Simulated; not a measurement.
# Sr2InTaO6, RPBE: a self-consistent calculation at fixed positions

Program: an electronic-structure code (development build), plane waves with its own PAW datasets. The cell is a slab in vacuum. It was generated, and needn't be a real material.

## Input

Lengths are in Å, energies in eV and positions fractional. Keys for the starting density, mixing and convergence are left out.

```yaml
crystal:
  lattice:
    - [5.819506, 0.0, 0.0]
    - [-3.001029, -4.952791, 0.0]
    - [0.0, 0.0, 20.55804253]
  atoms:
    - { symbol: Sr, position: [0.537786, 0.468715, 0.5784512] }
    - { symbol: Sr, position: [0.86352, 0.132977, 0.46669376] }
    - { symbol: In, position: [0.207795, 0.803171, 0.52503431] }
    - { symbol: Ta, position: [0.538706, 0.471933, 0.41346349] }
    - { symbol: O, position: [0.029903, 0.452619, 0.58098316] }
    - { symbol: O, position: [0.375283, 0.147204, 0.46357004] }
    - { symbol: O, position: [0.558999, 0.954953, 0.57480375] }
    - { symbol: O, position: [0.328559, 0.602414, 0.45981242] }
    - { symbol: O, position: [0.859125, 0.663497, 0.47559417] }
    - { symbol: O, position: [0.077521, 0.980521, 0.58653651] }
kpoints:
  mp_grid: { grid: [4, 4, 1], shift: [0.5, 0.0, 0.0] }
magnetization:
  spin_polarized: false
scf:
  occupations: { method: fermi_dirac, width: 0.0111 }
  lower_state_search: "off"
hamiltonian:
  pseudopotentials: { kind: paw }
  xc: rpbe
efield:
  axis: 3
  dipole_correction: true
  amplitude: -0.012
basis:
  ecutwfc: 420
```

## Result

- Free energy: -26066.4129 eV per cell, -2606.6413 eV per atom (its zero depends on the PAW datasets)
- Energy extrapolated to zero smearing: -26066.4115 eV per cell
- Valence electrons: 82
- k-points at the start of the run: 8
- Spin: not polarised

Electrons near each atom are the smooth valence density's integral over a sphere (radii in Å: Sr 1.40, In 1.40, Ta 1.40, O 0.95). The spheres may overlap, only waves up to 11 Å⁻¹ are summed, and the values aren't ionic charges.

| Atom | Electrons |
|---|---|
| Sr 1 | 7.95 |
| Sr 2 | 8.00 |
| In 3 | 12.13 |
| Ta 4 | 11.33 |
| O 5 | 5.45 |
| O 6 | 5.70 |
| O 7 | 5.50 |
| O 8 | 5.67 |
| O 9 | 5.68 |
| O 10 | 5.49 |

Long-wave Fourier components of the smooth valence density, as the integral over the cell of the density times exp(-iG·r), in electrons:

| h k l | d, Å | Re | Im |
|---|---|---|---|
| 0 0 1 | 20.558 | -74.8 | 3.06 |
| 0 0 2 | 10.279 | 55.8 | -5.11 |
| 0 0 3 | 6.853 | -31.4 | 5.06 |
| 0 0 4 | 5.139 | 8.42 | -2.23 |
| 1 -1 0 | 5.058 | 2.85 | -8.03 |
| 1 0 0 | 4.977 | -6.62 | -6.67 |
| 0 1 0 | 4.953 | -6.56 | 5.60 |
| 1 -1 1 | 4.911 | -1.57 | 2.31 |
| 1 -1 -1 | 4.911 | -1.09 | 12.3 |
| 1 0 1 | 4.837 | 7.74 | 11.7 |
| 1 0 -1 | 4.837 | 2.71 | 1.62 |
| 0 1 1 | 4.815 | 2.61 | -1.09 |
| 0 1 -1 | 4.815 | 7.54 | -10.6 |
| 1 -1 2 | 4.538 | -2.39 | 3.13 |

This state isn't known to be the ground state.
